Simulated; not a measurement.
# Te4Ti2Li2, r2SCAN with spin-orbit coupling: a self-consistent calculation at fixed positions

Program: an electronic-structure code (development build), plane waves with its own PAW datasets. The cell is a known structure type with other elements put in, at an estimated volume. It was generated, and needn't be a real material.

## Input

Lengths are in Å, energies in eV and positions fractional. Keys for the starting density, mixing and convergence are left out.

```yaml
crystal:
  lattice:
    - [2.237422, 3.87533, 0.0]
    - [6.712268, -3.87533, 0.0]
    - [0.0, 0.0, 7.086253]
  atoms:
    - { symbol: Te, position: [0.0, 0.6667, 0.1275] }
    - { symbol: Te, position: [0.5, 0.1667, 0.1275] }
    - { symbol: Te, position: [0.0, 0.3333, 0.6173] }
    - { symbol: Te, position: [0.5, 0.8333, 0.6173] }
    - { symbol: Ti, position: [0.0, 0.3333, 0.0], spin: 1, spin_axis: [0.5, 0.86603, 0.0] }
    - { symbol: Ti, position: [0.5, 0.8333, 0.0], spin: 1, spin_axis: [0.5, 0.86603, 0.0] }
    - { symbol: Li, position: [0.0, 0.0, 0.4004] }
    - { symbol: Li, position: [0.5, 0.5, 0.4004] }
kpoints:
  mp_grid: { grid: [4, 3, 3], shift: [0.5, 0.5, 0.0] }
magnetization:
  noncollinear: true
  spin_orbit: true
scf:
  occupations: { method: fermi_dirac }
hamiltonian:
  pseudopotentials: { kind: paw_fr }
  xc: r2scan
basis:
  ecutwfc: 500
```

## Result

- Free energy: -33356.3322 eV per cell, -4169.5415 eV per atom (its zero depends on the PAW datasets)
- Energy extrapolated to zero smearing: -33356.2761 eV per cell
- Valence electrons: 94
- k-points at the start of the run: 36
- Spin: spinor wavefunctions
- Total spin moment of the cell: about (1.0, 1.8, 0.0) μB

Electrons near each atom are the smooth valence density's integral over a sphere (radii in Å: Te 1.40, Ti 1.40, Li 1.40). The spheres may overlap, only waves up to 11 Å⁻¹ are summed, and the values aren't ionic charges. The spin moments are the program's own, under a smooth weight round each atom that overlaps its neighbours', so an atom can show some of a neighbour's spin and they needn't add up to the total.

| Atom | Electrons | Spin moment (x, y, z), μB |
|---|---|---|
| Te 1 | 14.28 | -0.02, -0.03, 0.00 |
| Te 2 | 14.28 | -0.02, -0.03, 0.00 |
| Te 3 | 14.12 | -0.06, -0.11, 0.00 |
| Te 4 | 14.12 | -0.06, -0.11, 0.00 |
| Ti 5 | 10.67 | 0.52, 0.90, 0.00 |
| Ti 6 | 10.67 | 0.52, 0.90, 0.00 |
| Li 7 | 2.38 | -0.01, -0.01, 0.00 |
| Li 8 | 2.38 | -0.01, -0.01, 0.00 |

Long-wave Fourier components of the smooth valence density, as the integral over the cell of the density times exp(-iG·r), in electrons:

| h k l | d, Å | Re | Im |
|---|---|---|---|
| 0 0 1 | 7.086 | 15.7 | -4.01 |
| 1 -1 0 | 3.875 | -27.4 | 14.8 |
| 0 2 0 | 3.875 | -27.4 | 14.7 |
| 1 1 0 | 3.875 | -27.4 | -14.8 |
| 0 0 2 | 3.543 | 18.8 | -39.2 |
| 1 -1 1 | 3.400 | -35.7 | -13.9 |
| 1 -1 -1 | 3.400 | 14.5 | -10.5 |
| 0 2 1 | 3.400 | -35.7 | -14.0 |
| 0 2 -1 | 3.400 | 14.5 | -10.5 |
| 1 1 1 | 3.400 | 14.5 | 10.5 |
| 1 1 -1 | 3.400 | -35.7 | 13.9 |
| 1 -1 2 | 2.615 | -6.13 | 32.5 |
| 1 -1 -2 | 2.615 | -5.82 | -6.45 |
| 0 2 2 | 2.615 | -6.26 | 32.6 |

This state isn't known to be the ground state.
